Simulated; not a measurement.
# F6NiSn, r2SCAN +U: a self-consistent calculation at fixed positions

Program: an electronic-structure code (development build), plane waves with its own PAW datasets. The cell is a known structure type with other elements put in, then strained and with its atoms displaced. It was generated, and needn't be a real material.

## Input

Lengths are in Å, energies in eV and positions fractional. Keys for the starting density, mixing and convergence are left out.

```yaml
crystal:
  lattice:
    - [5.170765, -0.074586, 0.088674]
    - [-2.649976, 4.550212, 0.003898]
    - [-2.528039, 1.591142, 4.43655]
  atoms:
    - { symbol: F, position: [0.428235, 0.959756, 0.240889] }
    - { symbol: F, position: [0.000482, 0.210451, 0.221268] }
    - { symbol: F, position: [0.820033, 0.596207, 0.230577] }
    - { symbol: F, position: [0.60416, 0.034773, 0.762927] }
    - { symbol: F, position: [0.986736, 0.798148, 0.755183] }
    - { symbol: F, position: [0.161921, 0.429925, 0.736339] }
    - { symbol: Ni, position: [0.505474, 0.514382, 0.479146] }
    - { symbol: Sn, position: [0.991372, 0.991038, 0.008816] }
kpoints:
  mp_grid: { grid: [4, 4, 4], shift: [0.5, 0.0, 0.5] }
magnetization:
  spin_polarized: true
scf:
  occupations: { method: fermi_dirac }
hamiltonian:
  pseudopotentials: { kind: paw }
  xc: r2scan
  hubbard:
    projectors: all-electron-ortho-atomic
    sites: [{ species: Ni, l: d, u_eff: 3.71 }]
basis:
  ecutwfc: 500
```

## Result

- Free energy: -16741.7987 eV per cell, -2092.7248 eV per atom (its zero depends on the PAW datasets)
- Energy extrapolated to zero smearing: -16741.7987 eV per cell
- Valence electrons: 74
- k-points at the start of the run: 32
- Spin: collinear
- Total spin moment of the cell: about 2.0 μB

Electrons near each atom are the smooth valence density's integral over a sphere (radii in Å: F 0.96, Ni 1.38, Sn 1.40). The spheres may overlap, only waves up to 11 Å⁻¹ are summed, and the values aren't ionic charges. The spin moments are the program's own, from other spheres that don't overlap.

| Atom | Electrons | Spin moment, μB |
|---|---|---|
| F 1 | 6.72 | 0.02 |
| F 2 | 6.74 | 0.01 |
| F 3 | 6.85 | 0.01 |
| F 4 | 6.78 | 0.01 |
| F 5 | 6.72 | 0.02 |
| F 6 | 6.72 | 0.01 |
| Ni 7 | 16.36 | 1.84 |
| Sn 8 | 13.30 | 0.00 |

Eigenvalues of the Hubbard occupation matrices (spin up; spin down):

- Ni 7 3d: 1.00 1.00 1.00 1.00 1.00; 0.05 0.06 1.00 1.00 1.00

Long-wave Fourier components of the smooth valence density, as the integral over the cell of the density times exp(-iG·r), in electrons:

| h k l | d, Å | Re | Im |
|---|---|---|---|
| 0 0 1 | 4.462 | -2.36 | -2.35 |
| 1 -1 -1 | 4.275 | -0.81 | 1.83 |
| 1 0 0 | 4.257 | 2.93 | 2.97 |
| 0 1 0 | 4.246 | -0.13 | 2.93 |
| 1 -1 0 | 3.793 | 16.4 | 2.53 |
| 0 1 1 | 3.780 | 22.0 | 0.20 |
| 1 0 -1 | 3.625 | 20.0 | -1.45 |
| 1 0 1 | 2.724 | 23.8 | 3.45 |
| 1 -1 -2 | 2.669 | 24.5 | -2.31 |
| 0 1 -1 | 2.659 | 22.6 | -2.05 |
| 1 -2 -1 | 2.633 | 4.51 | -0.98 |
| 2 -1 -1 | 2.583 | 8.01 | 1.06 |
| 1 1 0 | 2.567 | 6.02 | 0.06 |
| 1 -1 1 | 2.326 | -8.64 | -3.08 |

This state isn't known to be the ground state.
